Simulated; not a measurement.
# MgCd2H4, PBE: a self-consistent calculation at fixed positions

Program: an electronic-structure code (development build), plane waves with its own PAW datasets. The cell is a known structure type with other elements put in, at an estimated volume. It was generated, and needn't be a real material.

## Input

Lengths are in Å, energies in eV and positions fractional. Keys for the starting density, mixing and convergence are left out.

```yaml
crystal:
  lattice:
    - [0.0, 3.690051, 0.0]
    - [3.690051, 0.0, 0.0]
    - [1.845025, 1.845025, -6.213367]
  atoms:
    - { symbol: Mg, position: [0.0, 0.0, 0.0] }
    - { symbol: Cd, position: [0.3513, 0.3513, 0.2974] }
    - { symbol: Cd, position: [0.6487, 0.6487, 0.7026] }
    - { symbol: H, position: [0.1472, 0.1472, 0.7056] }
    - { symbol: H, position: [0.8528, 0.8528, 0.2944] }
    - { symbol: H, position: [0.5, 0.0, 0.0] }
    - { symbol: H, position: [0.0, 0.5, 0.0] }
kpoints:
  mp_grid: { grid: [5, 5, 3], shift: [0.0, 0.0, 0.5] }
magnetization:
  spin_polarized: false
scf:
  occupations: { method: cold, width: 0.0917 }
  lower_state_search: "off"
hamiltonian:
  pseudopotentials: { kind: paw }
  xc: pbe
basis:
  ecutwfc: 420
```

## Result

- Free energy: -18493.1963 eV per cell, -2641.8852 eV per atom (its zero depends on the PAW datasets)
- Energy extrapolated to zero smearing: -18493.1955 eV per cell
- Valence electrons: 54
- k-points at the start of the run: 24
- Spin: not polarised

Electrons near each atom are the smooth valence density's integral over a sphere (radii in Å: Mg 1.40, Cd 1.40, H 0.66). The spheres may overlap, only waves up to 11 Å⁻¹ are summed, and the values aren't ionic charges.

| Atom | Electrons |
|---|---|
| Mg 1 | 9.38 |
| Cd 2 | 18.57 |
| Cd 3 | 18.57 |
| H 4 | 0.61 |
| H 5 | 0.61 |
| H 6 | 0.67 |
| H 7 | 0.67 |

Long-wave Fourier components of the smooth valence density, as its integral over the cell times exp(-iG·r), in electrons:

| h k l | d, Å | Re | Im |
|---|---|---|---|
| 0 0 1 | 6.213 | -0.17 | 0.00 |
| 0 1 1 | 3.537 | -9.07 | 0.00 |
| 1 0 1 | 3.537 | -9.07 | 0.00 |
| 0 1 0 | 3.537 | -9.07 | 0.00 |
| 1 0 0 | 3.537 | -9.07 | 0.00 |
| 0 0 2 | 3.107 | -15.4 | 0.00 |
| 0 1 2 | 2.755 | 29.4 | 0.00 |
| 0 1 -1 | 2.755 | 29.5 | 0.00 |
| 1 0 2 | 2.755 | 29.4 | 0.00 |
| 1 0 -1 | 2.755 | 29.5 | 0.00 |
| 1 -1 0 | 2.609 | 30.9 | 0.00 |
| 1 1 1 | 2.609 | 30.9 | 0.00 |
| 1 1 2 | 2.406 | -1.81 | 0.00 |
| 1 -1 1 | 2.406 | -1.81 | 0.00 |

This state isn't known to be the ground state.
